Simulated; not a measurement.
# RhTm, r2SCAN: a self-consistent calculation at fixed positions

Program: an electronic-structure code (development build), plane waves with its own PAW datasets. The cell is a known structure type with other elements put in, at an estimated volume. It was generated, and needn't be a real material.

## Input

Lengths are in Å, energies in eV and positions fractional. Keys for the starting density, mixing and convergence are left out.

```yaml
crystal:
  lattice:
    - [3.40697951, 0.0, 0.0]
    - [0.0, 3.40697951, 0.0]
    - [0.0, 0.0, 3.40697951]
  atoms:
    - { symbol: Rh, position: [0.0, 0.0, 0.0] }
    - { symbol: Tm, position: [0.5, 0.5, 0.5] }
kpoints:
  mp_grid: { grid: [5, 5, 5], shift: [0.5, 0.5, 0.5] }
magnetization:
  spin_polarized: true
scf:
  occupations: { method: fermi_dirac }
hamiltonian:
  pseudopotentials: { kind: paw }
  xc: r2scan
basis:
  ecutwfc: 500
```

## Result

- Free energy: -19339.7004 eV per cell, -9669.8502 eV per atom (its zero depends on the PAW datasets)
- Energy extrapolated to zero smearing: -19339.6404 eV per cell
- Valence electrons: 40
- k-points at the start of the run: 63 (the crystal's symmetry wasn't imposed)
- Spin: collinear
- Total spin moment of the cell: about 1.7 μB

Electrons near each atom are the smooth valence density's integral over a sphere (radii in Å: Rh 1.40, Tm 1.40). The spheres may overlap, only waves up to 11 Å⁻¹ are summed, and the values aren't ionic charges. The spin moments are the program's own, from other spheres that don't overlap.

| Atom | Electrons | Spin moment, μB |
|---|---|---|
| Rh 1 | 16.17 | 0.03 |
| Tm 2 | 20.89 | 1.72 |

Long-wave Fourier components of the smooth valence density, as its integral over the cell times exp(-iG·r), in electrons:

| h k l | d, Å | Re | Im |
|---|---|---|---|
| 0 0 1 | 3.407 | -4.92 | 0.00 |
| 0 1 0 | 3.407 | -4.91 | 0.00 |
| 1 0 0 | 3.407 | -4.91 | 0.00 |
| 0 1 1 | 2.409 | 22.1 | 0.00 |
| 0 1 -1 | 2.409 | 22.1 | 0.00 |
| 1 0 1 | 2.409 | 22.1 | 0.00 |
| 1 0 -1 | 2.409 | 22.1 | 0.00 |
| 1 1 0 | 2.409 | 22.1 | 0.00 |
| 1 -1 0 | 2.409 | 22.1 | 0.00 |
| 1 1 1 | 1.967 | -4.94 | 0.00 |
| 1 1 -1 | 1.967 | -4.94 | 0.00 |
| 1 -1 1 | 1.967 | -4.92 | 0.00 |
| 1 -1 -1 | 1.967 | -4.92 | 0.00 |
| 0 0 2 | 1.704 | 14.6 | 0.00 |

This state isn't known to be the ground state. An open f shell has many self-consistent states, and a run often ends in a higher one.
